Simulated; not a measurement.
# Br6Ir2, a composed functional: a self-consistent calculation at fixed positions

Program: an electronic-structure code (development build), plane waves with its own PAW datasets. The cell is disordered. It was generated, and needn't be a real material.

## Input

Lengths are in Å, energies in eV and positions fractional. Keys for the starting density, mixing and convergence are left out.

```yaml
crystal:
  lattice:
    - [6.402562, -0.774427, -0.992685]
    - [-0.37857, 6.238974, -0.113666]
    - [-0.07191, -0.595111, 5.775853]
  atoms:
    - { symbol: Br, position: [0.245581, 0.386738, 0.803793] }
    - { symbol: Br, position: [0.785167, 0.180052, 0.672509] }
    - { symbol: Br, position: [0.701512, 0.892046, 0.207248] }
    - { symbol: Br, position: [0.961898, 0.708827, 0.878468] }
    - { symbol: Ir, position: [0.664215, 0.379049, 0.144938] }
    - { symbol: Ir, position: [0.242964, 0.110041, 0.308971] }
    - { symbol: Br, position: [0.382277, 0.95251, 0.803694] }
    - { symbol: Br, position: [0.112234, 0.625096, 0.406773] }
kpoints:
  mp_grid: { grid: [3, 3, 3], shift: [0.0, 0.5, 0.5] }
magnetization:
  spin_polarized: false
scf:
  occupations: { method: fermi_dirac }
  lower_state_search: "off"
hamiltonian:
  pseudopotentials: { kind: paw }
  xc: { exchange: { pbe: 0.18, b88: 0.82 }, correlation: pbe }
basis:
  ecutwfc: 420
```

## Result

- Free energy: -40680.9693 eV per cell, -5085.1212 eV per atom (its zero depends on the PAW datasets)
- Energy extrapolated to zero smearing: -40680.6969 eV per cell
- Valence electrons: 76
- k-points at the start of the run: 14
- Spin: not polarised

Electrons near each atom are the smooth valence density's integral over a sphere (radii in Å: Br 1.40, Ir 1.40). The spheres may overlap, only waves up to 11 Å⁻¹ are summed, and the values aren't ionic charges.

| Atom | Electrons |
|---|---|
| Br 1 | 5.84 |
| Br 2 | 5.85 |
| Br 3 | 5.84 |
| Br 4 | 5.86 |
| Ir 5 | 15.24 |
| Ir 6 | 15.23 |
| Br 7 | 5.85 |
| Br 8 | 5.86 |

Long-wave Fourier components of the smooth valence density, as the integral over the cell of the density times exp(-iG·r), in electrons:

| h k l | d, Å | Re | Im |
|---|---|---|---|
| 1 0 0 | 6.324 | -1.62 | -2.92 |
| 0 1 0 | 6.085 | 3.11 | -13.7 |
| 0 0 1 | 5.675 | 5.48 | -14.2 |
| 1 -1 0 | 4.892 | -2.31 | -19.3 |
| 1 0 -1 | 4.651 | -7.86 | 6.38 |
| 0 1 -1 | 4.501 | 0.82 | 1.96 |
| 1 1 0 | 4.008 | -2.18 | -2.47 |
| 1 0 1 | 3.896 | -4.05 | 15.2 |
| 0 1 1 | 3.870 | -14.6 | -1.62 |
| 1 -1 -1 | 3.734 | 14.8 | 2.15 |
| 1 -1 1 | 3.677 | -14.3 | -14.1 |
| 1 1 -1 | 3.657 | 13.9 | 1.99 |
| 2 0 0 | 3.162 | -20.0 | -9.13 |
| 2 -1 0 | 3.063 | -1.05 | -5.79 |

This state isn't known to be the ground state.
